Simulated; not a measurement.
# S4Cs2Pt3, LDA with spin-orbit coupling: a self-consistent calculation at fixed positions

Program: an electronic-structure code (development build), plane waves with its own PAW datasets. The cell is a known structure type with other elements put in, at an estimated volume. It was generated, and needn't be a real material.

## Input

Lengths are in Å, energies in eV and positions fractional. Keys for the starting density, mixing and convergence are left out.

```yaml
crystal:
  lattice:
    - [3.167474, 0.0, 5.360179]
    - [3.168736, -7.07979, 0.0]
    - [3.169999, 0.0, -5.360179]
  atoms:
    - { symbol: S, position: [0.557, 0.214, 0.22] }
    - { symbol: S, position: [0.229, 0.214, 0.566] }
    - { symbol: S, position: [0.443, 0.786, 0.78] }
    - { symbol: S, position: [0.771, 0.786, 0.434] }
    - { symbol: Cs, position: [0.163, 0.674, 0.163] }
    - { symbol: Cs, position: [0.837, 0.326, 0.837] }
    - { symbol: Pt, position: [0.5, 0.0, 0.5] }
    - { symbol: Pt, position: [0.0, 0.0, 0.5] }
    - { symbol: Pt, position: [0.5, 0.0, 0.0] }
kpoints:
  mp_grid: { grid: [4, 3, 4], shift: [0.5, 0.5, 0.5] }
magnetization:
  noncollinear: true
  spin_orbit: true
scf:
  occupations: { method: fermi_dirac }
hamiltonian:
  pseudopotentials: { kind: paw_fr }
  xc: lda
basis:
  ecutwfc: 420
```

## Result

- Free energy: -51337.6349 eV per cell, -5704.1817 eV per atom (its zero depends on the PAW datasets)
- Energy extrapolated to zero smearing: -51337.6341 eV per cell
- Valence electrons: 96
- k-points at the start of the run: 24
- Spin: spinor wavefunctions, with every site's spin moment under 0.01 μB

Electrons near each atom are the smooth valence density's integral over a sphere (radii in Å: S 1.32, Cs 1.40, Pt 1.40). The spheres may overlap, only waves up to 11 Å⁻¹ are summed, and the values aren't ionic charges.

| Atom | Electrons |
|---|---|
| S 1 | 5.49 |
| S 2 | 5.49 |
| S 3 | 5.49 |
| S 4 | 5.49 |
| Cs 5 | 6.66 |
| Cs 6 | 6.66 |
| Pt 7 | 17.19 |
| Pt 8 | 17.13 |
| Pt 9 | 17.23 |

Long-wave Fourier components of the smooth valence density, as the integral over the cell of the density times exp(-iG·r), in electrons:

| h k l | d, Å | Re | Im |
|---|---|---|---|
| 0 1 0 | 7.080 | 47.1 | 0.00 |
| 1 0 -1 | 5.360 | -12.7 | 0.00 |
| 0 0 1 | 5.091 | -15.3 | 0.00 |
| 0 1 1 | 5.091 | -15.3 | 0.00 |
| 1 0 0 | 5.090 | -16.0 | 0.00 |
| 1 1 0 | 5.090 | -16.0 | 0.00 |
| 1 1 -1 | 4.274 | -20.1 | 0.00 |
| 1 -1 -1 | 4.274 | -20.1 | 0.00 |
| 0 1 -1 | 3.570 | -17.7 | 0.00 |
| 0 2 1 | 3.570 | -17.7 | 0.00 |
| 1 -1 0 | 3.569 | -17.4 | 0.00 |
| 1 2 0 | 3.569 | -17.4 | 0.00 |
| 0 2 0 | 3.540 | 20.7 | 0.00 |
| 1 1 1 | 3.169 | 6.41 | 0.00 |

This state isn't known to be the ground state.
